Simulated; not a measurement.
# Pb2O6C2H2, revPBE: a self-consistent calculation at fixed positions

Program: an electronic-structure code (development build), plane waves with its own PAW datasets. The cell is a slab in vacuum. It was generated, and needn't be a real material.

## Input

Lengths are in Å, energies in eV and positions fractional. Keys for the starting density, mixing and convergence are left out.

```yaml
crystal:
  lattice:
    - [3.669128, 0.0, 0.0]
    - [1.663034, -7.092843, 0.0]
    - [0.0, 0.0, 20.3539611]
  atoms:
    - { symbol: Pb, position: [0.597997, 0.535449, 0.58239087] }
    - { symbol: Pb, position: [0.275476, 0.719473, 0.41760913] }
    - { symbol: O, position: [0.861345, 0.453127, 0.45147418] }
    - { symbol: O, position: [0.009753, 0.805403, 0.55027251] }
    - { symbol: O, position: [0.23943, 0.205845, 0.43029995] }
    - { symbol: O, position: [0.637805, 0.050347, 0.57001434] }
    - { symbol: O, position: [0.182503, 0.3126, 0.52494512] }
    - { symbol: O, position: [0.688765, 0.947829, 0.47493764] }
    - { symbol: C, position: [0.090347, 0.331598, 0.46946371] }
    - { symbol: C, position: [0.781043, 0.927187, 0.53000499] }
    - { symbol: H, position: [0.418255, 0.12171, 0.45284859] }
    - { symbol: H, position: [0.464097, 0.130905, 0.54778935] }
kpoints:
  mp_grid: { grid: [5, 3, 1], shift: [0.5, 0.5, 0.0] }
magnetization:
  spin_polarized: false
scf:
  occupations: { method: fermi_dirac }
  lower_state_search: "off"
hamiltonian:
  pseudopotentials: { kind: paw }
  xc: revpbe
efield:
  axis: 3
  dipole_correction: true
basis:
  ecutwfc: 420
```

## Result

- Free energy: -27774.4575 eV per cell, -2314.5381 eV per atom (its zero depends on the PAW datasets)
- Energy extrapolated to zero smearing: -27774.4076 eV per cell
- Valence electrons: 74
- k-points at the start of the run: 8
- Spin: not polarised

Electrons near each atom are the smooth valence density's integral over a sphere (radii in Å: Pb 1.40, O 0.95, C 1.06, H 0.66). The spheres may overlap, only waves up to 11 Å⁻¹ are summed, and the values aren't ionic charges.

| Atom | Electrons |
|---|---|
| Pb 1 | 11.79 |
| Pb 2 | 11.80 |
| O 3 | 6.24 |
| O 4 | 6.20 |
| O 5 | 6.29 |
| O 6 | 6.32 |
| O 7 | 6.19 |
| O 8 | 6.21 |
| C 9 | 7.43 |
| C 10 | 7.41 |
| H 11 | 1.28 |
| H 12 | 1.35 |

Long-wave Fourier components of the smooth valence density, as the integral over the cell of the density times exp(-iG·r), in electrons:

| h k l | d, Å | Re | Im |
|---|---|---|---|
| 0 0 1 | 20.354 | -67.4 | 0.06 |
| 0 0 2 | 10.177 | 49.9 | -0.10 |
| 0 1 0 | 7.093 | -4.82 | 4.87 |
| 0 0 3 | 6.785 | -27.0 | 0.09 |
| 0 1 1 | 6.698 | 4.56 | -4.55 |
| 0 1 -1 | 6.698 | 2.48 | -2.45 |
| 0 1 2 | 5.819 | -1.43 | 1.25 |
| 0 1 -2 | 5.819 | 1.00 | -1.20 |
| 0 0 4 | 5.088 | 4.89 | -0.04 |
| 0 1 3 | 4.903 | -3.40 | 3.82 |
| 0 1 -3 | 4.903 | -3.83 | 4.20 |
| 0 1 4 | 4.135 | 8.00 | -8.64 |
| 0 1 -4 | 4.135 | 4.84 | -5.32 |
| 0 0 5 | 4.071 | 11.6 | -0.05 |

This state isn't known to be the ground state.
